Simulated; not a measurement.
# ClBaCd6, BLYP with spin-orbit coupling: a self-consistent calculation at fixed positions

Program: an electronic-structure code (development build), plane waves with its own PAW datasets. The cell is a known structure type with other elements put in, at an estimated volume. It was generated, and needn't be a real material.

## Input

Lengths are in Å, energies in eV and positions fractional. Keys for the starting density, mixing and convergence are left out.

```yaml
crystal:
  lattice:
    - [5.912538, 0.0, 0.0]
    - [-0.824915, 5.854711, 0.0]
    - [-0.824915, -0.949287, 5.777236]
  atoms:
    - { symbol: Cl, position: [0.0, 0.0, 0.0] }
    - { symbol: Ba, position: [0.5, 0.5, 0.5] }
    - { symbol: Cd, position: [0.741, 0.741, 0.086] }
    - { symbol: Cd, position: [0.086, 0.741, 0.741] }
    - { symbol: Cd, position: [0.741, 0.086, 0.741] }
    - { symbol: Cd, position: [0.259, 0.259, 0.914] }
    - { symbol: Cd, position: [0.259, 0.914, 0.259] }
    - { symbol: Cd, position: [0.914, 0.259, 0.259] }
kpoints:
  mp_grid: { grid: [3, 3, 3], shift: [0.5, 0.5, 0.5] }
magnetization:
  noncollinear: true
  spin_orbit: true
scf:
  occupations: { method: fermi_dirac }
hamiltonian:
  pseudopotentials: { kind: paw_fr }
  xc: blyp
basis:
  ecutwfc: 420
```

## Result

- Free energy: -56685.0454 eV per cell, -7085.6307 eV per atom (its zero depends on the PAW datasets)
- Energy extrapolated to zero smearing: -56684.9749 eV per cell
- Valence electrons: 137
- k-points at the start of the run: 6
- Spin: spinor wavefunctions, with every site's spin moment under 0.01 μB

Electrons near each atom are the smooth valence density's integral over a sphere (radii in Å: Cl 1.28, Ba 1.40, Cd 1.40). The spheres may overlap, only waves up to 11 Å⁻¹ are summed, and the values aren't ionic charges.

| Atom | Electrons |
|---|---|
| Cl 1 | 7.39 |
| Ba 2 | 7.43 |
| Cd 3 | 18.99 |
| Cd 4 | 18.99 |
| Cd 5 | 18.99 |
| Cd 6 | 18.99 |
| Cd 7 | 18.99 |
| Cd 8 | 18.99 |

Long-wave Fourier components of the smooth valence density, as its integral over the cell times exp(-iG·r), in electrons:

| h k l | d, Å | Re | Im |
|---|---|---|---|
| 0 0 1 | 5.777 | 24.8 | 0.00 |
| 0 1 0 | 5.777 | 24.8 | 0.00 |
| 1 0 0 | 5.777 | 24.8 | 0.00 |
| 0 1 -1 | 4.463 | 6.56 | 0.00 |
| 1 0 -1 | 4.463 | 6.56 | 0.00 |
| 1 -1 0 | 4.463 | 6.56 | 0.00 |
| 0 1 1 | 3.789 | 7.25 | 0.00 |
| 1 0 1 | 3.789 | 7.25 | 0.00 |
| 1 1 0 | 3.789 | 7.25 | 0.00 |
| 1 -1 1 | 3.532 | 27.1 | 0.00 |
| 1 1 -1 | 3.532 | 27.1 | 0.00 |
| 1 -1 -1 | 3.532 | 27.1 | 0.00 |
| 1 1 1 | 2.898 | -71.7 | 0.00 |
| 0 0 2 | 2.889 | -33.2 | 0.00 |

This state isn't known to be the ground state.
